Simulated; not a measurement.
# Pb2Li7, a composed functional: a self-consistent calculation at fixed positions

Program: an electronic-structure code (development build), plane waves with its own PAW datasets. The cell matches entry 1523129 of the Crystallography Open Database, at 0.976 times its volume per atom.

## Input

Lengths are in Å, energies in eV and positions fractional. Keys for the starting density, mixing and convergence are left out.

```yaml
crystal:
  lattice:
    - [4.71280842, 0.0, 0.0]
    - [-2.35640421, 4.08141509, 0.0]
    - [0.0, 0.0, 8.51995612]
  atoms:
    - { symbol: Pb, position: [0.3333, 0.6667, 0.25] }
    - { symbol: Pb, position: [0.6667, 0.3333, 0.75] }
    - { symbol: Li, position: [0.3333, 0.6667, 0.917] }
    - { symbol: Li, position: [0.6667, 0.3333, 0.083] }
    - { symbol: Li, position: [0.3333, 0.6667, 0.583] }
    - { symbol: Li, position: [0.6667, 0.3333, 0.417] }
    - { symbol: Li, position: [0.0, 0.0, 0.333] }
    - { symbol: Li, position: [0.0, 0.0, 0.667] }
    - { symbol: Li, position: [0.0, 0.0, 0.0] }
kpoints:
  mp_grid: { grid: [5, 5, 2], shift: [0.0, 0.0, 0.5] }
magnetization:
  spin_polarized: false
scf:
  occupations: { method: methfessel_paxton, width: 0.0233 }
  lower_state_search: "off"
hamiltonian:
  pseudopotentials: { kind: paw }
  xc: { exchange: { rpbe: 0.64, rpw86: 0.36 }, correlation: vwn5 }
basis:
  ecutwfc: 420
```

## Result

- Free energy: -25549.1577 eV per cell, -2838.7953 eV per atom (its zero depends on the PAW datasets)
- Energy extrapolated to zero smearing: -25549.1574 eV per cell
- Valence electrons: 49
- k-points at the start of the run: 15
- Spin: not polarised

Electrons near each atom are the smooth valence density's integral over a sphere (radii in Å: Pb 1.40, Li 1.40). The spheres may overlap, only waves up to 11 Å⁻¹ are summed, and the values aren't ionic charges.

| Atom | Electrons |
|---|---|
| Pb 1 | 12.20 |
| Pb 2 | 12.20 |
| Li 3 | 2.64 |
| Li 4 | 2.64 |
| Li 5 | 2.63 |
| Li 6 | 2.63 |
| Li 7 | 2.69 |
| Li 8 | 2.69 |
| Li 9 | 2.49 |

Long-wave Fourier components of the smooth valence density, as the integral over the cell of the density times exp(-iG·r), in electrons:

| h k l | d, Å | Re | Im |
|---|---|---|---|
| 0 0 2 | 4.260 | -15.8 | 0.00 |
| 0 1 0 | 4.081 | -7.75 | 0.00 |
| 1 0 0 | 4.081 | -7.75 | 0.00 |
| 1 -1 0 | 4.081 | -7.77 | 0.00 |
| 0 1 1 | 3.681 | 12.2 | 0.00 |
| 0 1 -1 | 3.681 | -12.2 | 0.00 |
| 1 0 1 | 3.681 | -12.2 | 0.00 |
| 1 0 -1 | 3.681 | 12.2 | 0.00 |
| 1 -1 1 | 3.681 | 12.2 | 0.00 |
| 1 -1 -1 | 3.681 | -12.2 | 0.00 |
| 0 1 2 | 2.947 | 5.38 | 0.00 |
| 0 1 -2 | 2.947 | 5.39 | 0.00 |
| 1 0 2 | 2.947 | 5.39 | 0.00 |
| 1 0 -2 | 2.947 | 5.38 | 0.00 |

This state isn't known to be the ground state.
